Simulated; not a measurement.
# Cd2Ti2O6, PBE: a self-consistent calculation at fixed positions

Program: an electronic-structure code (development build), plane waves with its own PAW datasets. The cell is strained, with displaced atoms. It was generated, and needn't be a real material.

## Input

Lengths are in Å, energies in eV and positions fractional. Keys for the starting density, mixing and convergence are left out.

```yaml
crystal:
  lattice:
    - [2.461309, -1.660267, -4.347494]
    - [0.239635, 2.998237, -4.297499]
    - [3.168742, 1.744, 4.083317]
  atoms:
    - { symbol: Cd, position: [0.317612, 0.352828, 0.039208] }
    - { symbol: Cd, position: [0.666064, 0.650677, 0.96304] }
    - { symbol: Ti, position: [0.15315, 0.155516, 0.481046] }
    - { symbol: Ti, position: [0.81574, 0.85885, 0.521595] }
    - { symbol: O, position: [0.527438, 0.974773, 0.757151] }
    - { symbol: O, position: [0.257508, 0.53657, 0.770207] }
    - { symbol: O, position: [0.963244, 0.257787, 0.763547] }
    - { symbol: O, position: [0.456636, 0.028459, 0.215349] }
    - { symbol: O, position: [0.726803, 0.459415, 0.228223] }
    - { symbol: O, position: [0.996858, 0.752783, 0.19351] }
kpoints:
  mp_grid: { grid: [4, 4, 4], shift: [0.5, 0.5, 0.5] }
magnetization:
  spin_polarized: false
scf:
  occupations: { method: gaussian, width: 0.061 }
  lower_state_search: "off"
hamiltonian:
  pseudopotentials: { kind: paw }
  xc: pbe
basis:
  ecutwfc: 420
```

## Result

- Free energy: -24909.8039 eV per cell, -2490.9804 eV per atom (its zero depends on the PAW datasets)
- Energy extrapolated to zero smearing: -24909.8039 eV per cell
- Valence electrons: 100
- k-points at the start of the run: 32
- Spin: not polarised

Electrons near each atom are the smooth valence density's integral over a sphere (radii in Å: Cd 1.40, Ti 1.40, O 0.95). The spheres may overlap, only waves up to 11 Å⁻¹ are summed, and the values aren't ionic charges.

| Atom | Electrons |
|---|---|
| Cd 1 | 19.94 |
| Cd 2 | 20.07 |
| Ti 3 | 11.30 |
| Ti 4 | 11.09 |
| O 5 | 5.78 |
| O 6 | 5.73 |
| O 7 | 5.77 |
| O 8 | 5.81 |
| O 9 | 5.73 |
| O 10 | 5.80 |

Long-wave Fourier components of the smooth valence density, as its integral over the cell times exp(-iG·r), in electrons:

| h k l | d, Å | Re | Im |
|---|---|---|---|
| 0 0 1 | 4.753 | 19.0 | 0.33 |
| 0 1 0 | 4.373 | -8.60 | -0.49 |
| 1 0 0 | 4.290 | -6.94 | 0.84 |
| 1 1 -1 | 4.247 | -11.9 | 0.66 |
| 1 1 0 | 3.993 | -26.8 | -1.03 |
| 1 0 -1 | 3.814 | -19.4 | -1.59 |
| 0 1 -1 | 3.654 | -25.2 | 1.72 |
| 0 1 1 | 2.908 | -24.8 | 1.68 |
| 1 0 1 | 2.790 | -18.3 | -1.18 |
| 1 1 -2 | 2.705 | -25.0 | -2.06 |
| 2 1 -1 | 2.629 | 25.3 | 3.53 |
| 1 2 -1 | 2.610 | 25.4 | 0.87 |
| 1 -1 0 | 2.577 | 26.5 | 2.62 |
| 1 1 1 | 2.512 | -2.23 | 1.09 |

This state isn't known to be the ground state.
